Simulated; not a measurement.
# K2Nb2Se8Ag4, PBE: a self-consistent calculation at fixed positions

Program: an electronic-structure code (development build), plane waves with its own PAW datasets. The cell is strained, with displaced atoms. It was generated, and needn't be a real material.

## Input

Lengths are in Å, energies in eV and positions fractional. Keys for the starting density, mixing and convergence are left out.

```yaml
crystal:
  lattice:
    - [-7.557943, -0.019558, 0.001858]
    - [-0.001367, 0.022064, 5.578274]
    - [0.023348, 9.336261, 2.825999]
  atoms:
    - { symbol: K, position: [0.740523, 0.477533, 0.367155] }
    - { symbol: K, position: [0.243565, 0.81926, 0.644573] }
    - { symbol: Nb, position: [0.749557, 0.988474, 0.780595] }
    - { symbol: Nb, position: [0.246047, 0.774609, 0.217964] }
    - { symbol: Se, position: [0.744533, 0.635996, 0.997098] }
    - { symbol: Se, position: [0.247342, 0.62636, 0.007761] }
    - { symbol: Ag, position: [0.751249, 0.455641, 0.788585] }
    - { symbol: Ag, position: [0.240683, 0.253098, 0.215204] }
    - { symbol: Se, position: [0.000204, 0.250126, 0.783769] }
    - { symbol: Se, position: [0.985186, 0.003407, 0.222451] }
    - { symbol: Se, position: [0.498393, 0.239043, 0.783964] }
    - { symbol: Se, position: [0.508768, 0.024785, 0.22013] }
    - { symbol: Ag, position: [0.995142, 0.931206, 0.999805] }
    - { symbol: Ag, position: [0.502006, 0.919287, 0.000483] }
    - { symbol: Se, position: [0.750981, 0.854459, 0.578146] }
    - { symbol: Se, position: [0.264276, 0.416116, 0.431279] }
kpoints:
  mp_grid: { grid: [3, 4, 2], shift: [0.0, 0.5, 0.5] }
magnetization:
  spin_polarized: false
scf:
  occupations: { method: fermi_dirac }
  lower_state_search: "off"
hamiltonian:
  pseudopotentials: { kind: paw }
  xc: pbe
basis:
  ecutwfc: 420
```

## Result

- Free energy: -86300.6175 eV per cell, -5393.7886 eV per atom (its zero depends on the PAW datasets)
- Energy extrapolated to zero smearing: -86300.6172 eV per cell
- Valence electrons: 248
- k-points at the start of the run: 12
- Spin: not polarised

Electrons near each atom are the smooth valence density's integral over a sphere (radii in Å: K 1.40, Nb 1.40, Se 1.40, Ag 1.40). The spheres may overlap, only waves up to 11 Å⁻¹ are summed, and the values aren't ionic charges.

| Atom | Electrons |
|---|---|
| K 1 | 7.81 |
| K 2 | 7.80 |
| Nb 3 | 11.87 |
| Nb 4 | 11.74 |
| Se 5 | 15.34 |
| Se 6 | 15.33 |
| Ag 7 | 18.73 |
| Ag 8 | 18.53 |
| Se 9 | 15.56 |
| Se 10 | 15.44 |
| Se 11 | 15.52 |
| Se 12 | 15.33 |
| Ag 13 | 18.59 |
| Ag 14 | 18.58 |
| Se 15 | 15.23 |
| Se 16 | 15.13 |

Long-wave Fourier components of the smooth valence density, as its integral over the cell times exp(-iG·r), in electrons:

| h k l | d, Å | Re | Im |
|---|---|---|---|
| 0 0 1 | 9.325 | 53.6 | 0.43 |
| 1 0 0 | 7.558 | -0.30 | 2.87 |
| 1 0 -1 | 5.886 | 55.0 | 1.22 |
| 1 0 1 | 5.857 | -52.9 | 1.40 |
| 0 1 1 | 5.356 | 29.1 | 3.91 |
| 0 1 0 | 5.333 | 27.2 | 4.37 |
| 0 0 2 | 4.662 | -23.3 | 0.47 |
| 1 -1 -1 | 4.372 | -14.4 | 2.02 |
| 1 1 1 | 4.368 | 14.7 | -5.06 |
| 1 1 0 | 4.361 | -12.5 | 7.43 |
| 1 -1 0 | 4.353 | 15.1 | 5.93 |
| 0 1 2 | 4.168 | 14.3 | 31.0 |
| 0 1 -1 | 4.136 | 10.5 | 33.5 |
| 1 0 -2 | 3.977 | 10.7 | 0.55 |

This state isn't known to be the ground state.
